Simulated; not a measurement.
# PtF5ClZn, r2SCAN: a self-consistent calculation at fixed positions

Program: an electronic-structure code (development build), plane waves with its own PAW datasets. The cell is a crystal's, with a point defect. It was generated, and needn't be a real material.

## Input

Lengths are in Å, energies in eV and positions fractional. Keys for the starting density, mixing and convergence are left out.

```yaml
crystal:
  lattice:
    - [2.622934, 4.549559, 0.000389]
    - [-2.63947, 4.559106, -0.011446]
    - [0.01646, -3.042127, 4.88818]
  atoms:
    - { symbol: Pt, position: [0.963753, 0.017916, 0.968139] }
    - { symbol: F, position: [0.214335, 0.679858, 0.727836] }
    - { symbol: F, position: [0.877432, 0.271289, 0.757693] }
    - { symbol: F, position: [0.64649, 0.858228, 0.759129] }
    - { symbol: F, position: [0.77002, 0.332511, 0.27488] }
    - { symbol: F, position: [0.153537, 0.764446, 0.265699] }
    - { symbol: Cl, position: [0.310549, 0.151598, 0.2717] }
    - { symbol: Zn, position: [0.503025, 0.48745, 0.501134] }
kpoints:
  mp_grid: { grid: [4, 4, 4], shift: [0.5, 0.5, 0.0] }
magnetization:
  spin_polarized: false
scf:
  occupations: { method: cold, width: 0.0829 }
  lower_state_search: "off"
hamiltonian:
  pseudopotentials: { kind: paw }
  xc: r2scan
basis:
  ecutwfc: 500
```

## Result

- Free energy: -20991.6107 eV per cell, -2623.9513 eV per atom (its zero depends on the PAW datasets)
- Energy extrapolated to zero smearing: -20991.6107 eV per cell
- Valence electrons: 72
- k-points at the start of the run: 32
- Spin: not polarised

Electrons near each atom are the smooth valence density's integral over a sphere (radii in Å: Pt 1.40, F 0.96, Cl 1.28, Zn 1.40). The spheres may overlap, only waves up to 11 Å⁻¹ are summed, and the values aren't ionic charges.

| Atom | Electrons |
|---|---|
| Pt 1 | 17.49 |
| F 2 | 6.73 |
| F 3 | 6.72 |
| F 4 | 6.79 |
| F 5 | 6.73 |
| F 6 | 6.67 |
| Cl 7 | 6.73 |
| Zn 8 | 11.73 |

Long-wave Fourier components of the smooth valence density, as its integral over the cell times exp(-iG·r), in electrons:

| h k l | d, Å | Re | Im |
|---|---|---|---|
| 0 0 1 | 4.884 | 1.37 | 3.88 |
| 1 1 -1 | 4.352 | 3.06 | 1.08 |
| 0 1 0 | 4.351 | 4.61 | -1.23 |
| 1 0 0 | 4.348 | 8.07 | 2.76 |
| 0 1 -1 | 3.883 | 29.0 | -3.40 |
| 1 1 0 | 3.864 | 29.7 | -0.67 |
| 1 0 -1 | 3.860 | 27.9 | 2.16 |
| 1 1 -2 | 2.858 | 8.51 | -0.10 |
| 1 0 1 | 2.857 | 11.9 | 4.44 |
| 0 1 1 | 2.850 | 13.2 | 2.02 |
| 1 2 -1 | 2.634 | 9.83 | 1.67 |
| 1 -1 0 | 2.631 | 1.90 | 3.89 |
| 2 1 -1 | 2.626 | 3.56 | -2.32 |
| 0 1 -2 | 2.472 | -1.92 | -7.45 |

This state isn't known to be the ground state.
